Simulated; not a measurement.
# GeLi, PBE: a self-consistent calculation at fixed positions

Program: an electronic-structure code (development build), plane waves with its own PAW datasets. The cell is a crystal's, with a point defect. It was generated, and needn't be a real material.

## Input

Lengths are in Å, energies in eV and positions fractional. Keys for the starting density, mixing and convergence are left out.

```yaml
crystal:
  lattice:
    - [-0.070441, 3.056344, 3.009728]
    - [3.012344, -0.037279, 2.976566]
    - [3.044232, 3.05507, -0.069167]
  atoms:
    - { symbol: Ge, position: [0.486188, 0.443913, 0.563709] }
    - { symbol: Li, position: [0.789451, 0.73445, 0.672251] }
kpoints:
  mp_grid: { grid: [5, 5, 5], shift: [0.5, 0.5, 0.5] }
magnetization:
  spin_polarized: false
scf:
  occupations: { method: fermi_dirac }
  lower_state_search: "off"
hamiltonian:
  pseudopotentials: { kind: paw }
  xc: pbe
basis:
  ecutwfc: 420
```

## Result

- Free energy: -4498.1035 eV per cell, -2249.0517 eV per atom (its zero depends on the PAW datasets)
- Energy extrapolated to zero smearing: -4498.0725 eV per cell
- Valence electrons: 17
- k-points at the start of the run: 63
- Spin: not polarised

Electrons near each atom are the smooth valence density's integral over a sphere (radii in Å: Ge 1.40, Li 1.40). The spheres may overlap, only waves up to 11 Å⁻¹ are summed, and the values aren't ionic charges.

| Atom | Electrons |
|---|---|
| Ge 1 | 12.53 |
| Li 2 | 2.76 |

Long-wave Fourier components of the smooth valence density, as its integral over the cell times exp(-iG·r), in electrons:

| h k l | d, Å | Re | Im |
|---|---|---|---|
| 1 0 0 | 3.568 | -9.91 | 0.98 |
| 0 0 1 | 3.566 | -10.6 | 5.87 |
| 0 1 0 | 3.516 | -9.91 | -1.65 |
| 1 1 1 | 3.459 | -9.61 | -2.20 |
| 1 0 1 | 3.074 | 7.44 | -3.44 |
| 0 1 1 | 3.062 | 8.14 | -1.48 |
| 1 1 0 | 3.026 | 6.90 | 4.35 |
| 1 0 -1 | 2.190 | 8.12 | 2.63 |
| 1 -1 0 | 2.183 | 8.93 | -2.55 |
| 0 1 -1 | 2.170 | 7.16 | 4.75 |
| 1 1 2 | 2.156 | 8.34 | -1.60 |
| 2 1 1 | 2.144 | 9.10 | 1.10 |
| 1 2 1 | 2.117 | 8.40 | 3.54 |
| 1 -1 -1 | 1.867 | -7.90 | -1.89 |

This state isn't known to be the ground state.
